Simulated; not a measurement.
# SnSrI2S4, PBEsol with spin-orbit coupling: a self-consistent calculation at fixed positions

Program: an electronic-structure code (development build), plane waves with its own PAW datasets. The cell is a known structure type with other elements put in, at an estimated volume. It was generated, and needn't be a real material.

## Input

Lengths are in Å, energies in eV and positions fractional. Keys for the starting density, mixing and convergence are left out.

```yaml
crystal:
  lattice:
    - [-3.750856, 3.750856, 4.46002]
    - [3.750856, -3.750856, 4.46002]
    - [3.750856, 3.750856, -4.46002]
  atoms:
    - { symbol: Sn, position: [0.0, 0.0, 0.0] }
    - { symbol: Sr, position: [0.5, 0.5, 0.0] }
    - { symbol: I, position: [0.25, 0.75, 0.5] }
    - { symbol: I, position: [0.75, 0.25, 0.5] }
    - { symbol: S, position: [0.03526, 0.03526, 0.4132] }
    - { symbol: S, position: [0.96474, 0.37794, 0.0] }
    - { symbol: S, position: [0.62206, 0.62206, 0.5868] }
    - { symbol: S, position: [0.37794, 0.96474, 0.0] }
kpoints:
  mp_grid: { grid: [3, 3, 4], shift: [0.5, 0.5, 0.0] }
magnetization:
  noncollinear: true
  spin_orbit: true
scf:
  occupations: { method: gaussian, width: 0.0834 }
hamiltonian:
  pseudopotentials: { kind: paw_fr }
  xc: pbesol
basis:
  ecutwfc: 420
```

## Result

- Free energy: -27856.7490 eV per cell, -3482.0936 eV per atom (its zero depends on the PAW datasets)
- Energy extrapolated to zero smearing: -27856.7419 eV per cell
- Valence electrons: 82
- k-points at the start of the run: 14
- Spin: spinor wavefunctions, with every site's spin moment under 0.01 μB

Electrons near each atom are the smooth valence density's integral over a sphere (radii in Å: Sn 1.40, Sr 1.40, I 1.40, S 1.32). The spheres may overlap, only waves up to 11 Å⁻¹ are summed, and the values aren't ionic charges.

| Atom | Electrons |
|---|---|
| Sn 1 | 12.11 |
| Sr 2 | 7.84 |
| I 3 | 14.97 |
| I 4 | 14.97 |
| S 5 | 5.15 |
| S 6 | 5.15 |
| S 7 | 5.15 |
| S 8 | 5.15 |

Long-wave Fourier components of the smooth valence density, as its integral over the cell times exp(-iG·r), in electrons:

| h k l | d, Å | Re | Im |
|---|---|---|---|
| 0 1 0 | 5.741 | 6.67 | 0.00 |
| 0 1 -1 | 5.741 | 6.67 | 0.00 |
| 1 0 0 | 5.741 | 6.67 | 0.00 |
| 1 0 -1 | 5.741 | 6.67 | 0.00 |
| 0 0 1 | 5.304 | -8.20 | 0.00 |
| 1 -1 0 | 5.304 | -8.20 | 0.00 |
| 1 1 -1 | 4.460 | -18.2 | 0.00 |
| 1 -1 1 | 3.751 | 26.7 | 0.00 |
| 1 -1 -1 | 3.751 | 26.7 | 0.00 |
| 0 2 -1 | 3.414 | 35.8 | 9.80 |
| 1 1 0 | 3.414 | 35.8 | -9.79 |
| 1 1 -2 | 3.414 | 35.8 | -9.80 |
| 2 0 -1 | 3.414 | 35.8 | 9.80 |
| 0 1 1 | 3.140 | 2.39 | -4.96 |

This state isn't known to be the ground state.
